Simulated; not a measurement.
# Ni2O2, LDA +U: a self-consistent calculation at fixed positions

Program: an electronic-structure code (development build), plane waves with its own PAW datasets. The cell is a known structure type with other elements put in, at an estimated volume. It was generated, and needn't be a real material.

## Input

Lengths are in Å, energies in eV and positions fractional. Keys for the starting density, mixing and convergence are left out.

```yaml
crystal:
  lattice:
    - [2.22587672, 2.22587672, 0.0]
    - [-2.22587672, 2.22587672, 0.0]
    - [0.0, 0.0, 4.45175344]
  symmetry: { detect: false, time_reversal: true }
  atoms:
    - { symbol: Ni, position: [0.0, 0.0, 0.0], spin: 2.0 }
    - { symbol: Ni, position: [0.5, 0.5, 0.5], spin: -2.0 }
    - { symbol: O, position: [0.5, 0.0, 0.25] }
    - { symbol: O, position: [0.0, 0.5, 0.75] }
kpoints:
  mp_grid: { grid: [6, 6, 4], shift: [0.5, 0.5, 0.5] }
magnetization:
  spin_polarized: true
scf:
  occupations: { method: fermi_dirac, width: 0.0263 }
hamiltonian:
  pseudopotentials: { kind: paw }
  xc: lda
  hubbard:
    projectors: all-electron-ortho-atomic
    sites: [{ species: Ni, l: d, u_eff: 5.47 }]
basis:
  ecutwfc: 420
```

## Result

- Free energy: -12650.3471 eV per cell, -3162.5868 eV per atom (its zero depends on the PAW datasets)
- Energy extrapolated to zero smearing: -12650.3471 eV per cell
- Valence electrons: 48
- k-points at the start of the run: 72
- Spin: collinear
- Total spin moment of the cell: about 0.0 μB

Electrons near each atom are the smooth valence density's integral over a sphere (radii in Å: Ni 1.38, O 0.95). The spheres may overlap, only waves up to 11 Å⁻¹ are summed, and the values aren't ionic charges. The spin moments are the program's own, from other spheres that don't overlap.

| Atom | Electrons | Spin moment, μB |
|---|---|---|
| Ni 1 | 18.10 | 1.56 |
| Ni 2 | 18.10 | -1.56 |
| O 3 | 5.73 | -0.02 |
| O 4 | 5.73 | 0.02 |

Long-wave Fourier components of the smooth valence density, as its integral over the cell times exp(-iG·r), in electrons:

| h k l | d, Å | Re | Im |
|---|---|---|---|
| 1 0 0 | 3.148 | 0.00 | -0.07 |
| 0 1 1 | 2.570 | 24.8 | -7.99 |
| 0 1 -1 | 2.570 | 24.8 | 7.99 |
| 1 0 1 | 2.570 | 24.8 | 8.02 |
| 1 0 -1 | 2.570 | 24.8 | -8.02 |
| 0 0 2 | 2.226 | 15.9 | 0.06 |
| 1 1 0 | 2.226 | 15.9 | 0.00 |
| 1 -1 0 | 2.226 | 15.9 | 0.00 |
| 1 1 1 | 1.991 | 0.07 | -0.02 |
| 1 1 -1 | 1.991 | -0.07 | -0.02 |
| 1 -1 1 | 1.991 | 0.07 | -0.02 |
| 1 -1 -1 | 1.991 | -0.07 | -0.02 |
| 1 0 2 | 1.817 | 0.08 | -0.02 |
| 1 0 -2 | 1.817 | -0.08 | -0.02 |

This state isn't known to be the ground state.
